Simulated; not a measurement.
# Cl6Am2, PBE: a self-consistent calculation at fixed positions

Program: an electronic-structure code (development build), plane waves with its own PAW datasets. The cell matches entry 2106266 of the Crystallography Open Database, at 1.017 times its volume per atom.

## Input

Lengths are in Å, energies in eV and positions fractional. Keys for the starting density, mixing and convergence are left out.

```yaml
crystal:
  lattice:
    - [7.42386, 0.0, 0.0]
    - [-3.71193, 6.429252, 0.0]
    - [0.0, 0.0, 4.237896]
  atoms:
    - { symbol: Cl, position: [0.3877, 0.3019, 0.25] }
    - { symbol: Cl, position: [0.0858, 0.3877, 0.75] }
    - { symbol: Cl, position: [0.6981, 0.0858, 0.25] }
    - { symbol: Cl, position: [0.6123, 0.6981, 0.75] }
    - { symbol: Cl, position: [0.9142, 0.6123, 0.25] }
    - { symbol: Cl, position: [0.3019, 0.9142, 0.75] }
    - { symbol: Am, position: [0.3333, 0.6667, 0.25] }
    - { symbol: Am, position: [0.6666, 0.3333, 0.75] }
kpoints:
  mp_grid: { grid: [3, 3, 4], shift: [0.0, 0.0, 0.0] }
magnetization:
  spin_polarized: false
scf:
  occupations: { method: fermi_dirac }
  lower_state_search: "off"
hamiltonian:
  pseudopotentials: { kind: paw }
  xc: pbe
basis:
  ecutwfc: 420
```

## Result

- Free energy: -37714.6890 eV per cell, -4714.3361 eV per atom (its zero depends on the PAW datasets)
- Energy extrapolated to zero smearing: -37713.9190 eV per cell
- Valence electrons: 76
- k-points at the start of the run: 15
- Spin: not polarised

Electrons near each atom are the smooth valence density's integral over a sphere (radii in Å: Cl 1.28, Am 1.40). The spheres may overlap, only waves up to 11 Å⁻¹ are summed, and the values aren't ionic charges.

| Atom | Electrons |
|---|---|
| Cl 1 | 6.23 |
| Cl 2 | 6.23 |
| Cl 3 | 6.23 |
| Cl 4 | 6.23 |
| Cl 5 | 6.23 |
| Cl 6 | 6.23 |
| Am 7 | 14.18 |
| Am 8 | 14.18 |

Long-wave Fourier components of the smooth valence density, as the integral over the cell of the density times exp(-iG·r), in electrons:

| h k l | d, Å | Re | Im |
|---|---|---|---|
| 0 1 0 | 6.429 | -16.7 | 0.00 |
| 1 0 0 | 6.429 | -16.7 | 0.00 |
| 1 -1 0 | 6.429 | -16.7 | 0.00 |
| 1 1 0 | 3.712 | 10.7 | 0.01 |
| 1 -2 0 | 3.712 | 10.7 | 0.01 |
| 2 -1 0 | 3.712 | 10.7 | 0.01 |
| 0 1 1 | 3.538 | 10.4 | 0.00 |
| 0 1 -1 | 3.538 | -10.4 | 0.00 |
| 1 0 1 | 3.538 | -10.4 | -0.01 |
| 1 0 -1 | 3.538 | 10.4 | 0.01 |
| 1 -1 1 | 3.538 | 10.4 | 0.01 |
| 1 -1 -1 | 3.538 | -10.4 | -0.01 |
| 0 2 0 | 3.215 | -10.3 | 0.00 |
| 2 0 0 | 3.215 | -10.3 | -0.01 |

This state isn't known to be the ground state.
